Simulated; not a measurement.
# Cd2Zn2Ca, r2SCANh: a self-consistent calculation at fixed positions

Program: an electronic-structure code (development build), plane waves with its own PAW datasets. The cell is a known structure type with other elements put in, then strained and with its atoms displaced. It was generated, and needn't be a real material.

## Input

Lengths are in Å, energies in eV and positions fractional. Keys for the starting density, mixing and convergence are left out.

```yaml
crystal:
  lattice:
    - [2.086436, 3.631988, -0.015028]
    - [-2.107762, 3.6443, -0.006277]
    - [-0.014301, -0.020101, 6.809708]
  atoms:
    - { symbol: Cd, position: [0.360094, 0.341148, 0.622845] }
    - { symbol: Cd, position: [0.682104, 0.645417, 0.359003] }
    - { symbol: Zn, position: [0.339176, 0.356312, 0.248236] }
    - { symbol: Zn, position: [0.680844, 0.675251, 0.755543] }
    - { symbol: Ca, position: [0.007688, 0.000384, 0.006792] }
kpoints:
  mp_grid: { grid: [3, 3, 2], shift: [0, 0, 0] }
magnetization:
  spin_polarized: false
scf:
  occupations: { method: fermi_dirac }
hamiltonian:
  pseudopotentials: { kind: paw }
  xc: r2scanh
basis:
  ecutwfc: 500
```

## Result

The hybrid ran on the mesh above. Its free energy and density were then corrected to a 5×5×3 mesh, by adding the change that an r2SCAN run showed between the two meshes.

- Free energy: -25007.2863 eV per cell, -5001.4573 eV per atom (its zero depends on the PAW datasets)
- Valence electrons: 74
- k-points at the start of the run: 10
- Spin: not polarised

Electrons near each atom are the smooth valence density's integral over a sphere (radii in Å: Cd 1.40, Zn 1.40, Ca 1.40). The spheres may overlap, only waves up to 11 Å⁻¹ are summed, and the values aren't ionic charges.

| Atom | Electrons |
|---|---|
| Cd 1 | 18.99 |
| Cd 2 | 19.00 |
| Zn 3 | 11.56 |
| Zn 4 | 11.43 |
| Ca 5 | 8.43 |

Long-wave Fourier components of the smooth valence density, as its integral over the cell times exp(-iG·r), in electrons:

| h k l | d, Å | Re | Im |
|---|---|---|---|
| 0 0 1 | 6.810 | -15.6 | -1.79 |
| 0 1 0 | 3.643 | -20.9 | 0.24 |
| 1 1 0 | 3.638 | -14.1 | 2.18 |
| 1 0 0 | 3.624 | -18.3 | 2.36 |
| 0 0 2 | 3.405 | -14.4 | -0.39 |
| 1 1 -1 | 3.217 | 16.7 | -1.60 |
| 0 1 1 | 3.213 | 18.7 | 4.18 |
| 0 1 -1 | 3.211 | 14.3 | -0.95 |
| 1 0 -1 | 3.208 | 13.6 | 0.62 |
| 1 1 1 | 3.201 | 8.88 | -2.78 |
| 1 0 1 | 3.191 | 17.7 | -1.45 |
| 1 1 -2 | 2.493 | -8.82 | 3.43 |
| 1 0 -2 | 2.490 | 32.6 | -5.20 |
| 0 1 2 | 2.488 | -5.35 | -4.09 |

This state isn't known to be the ground state.
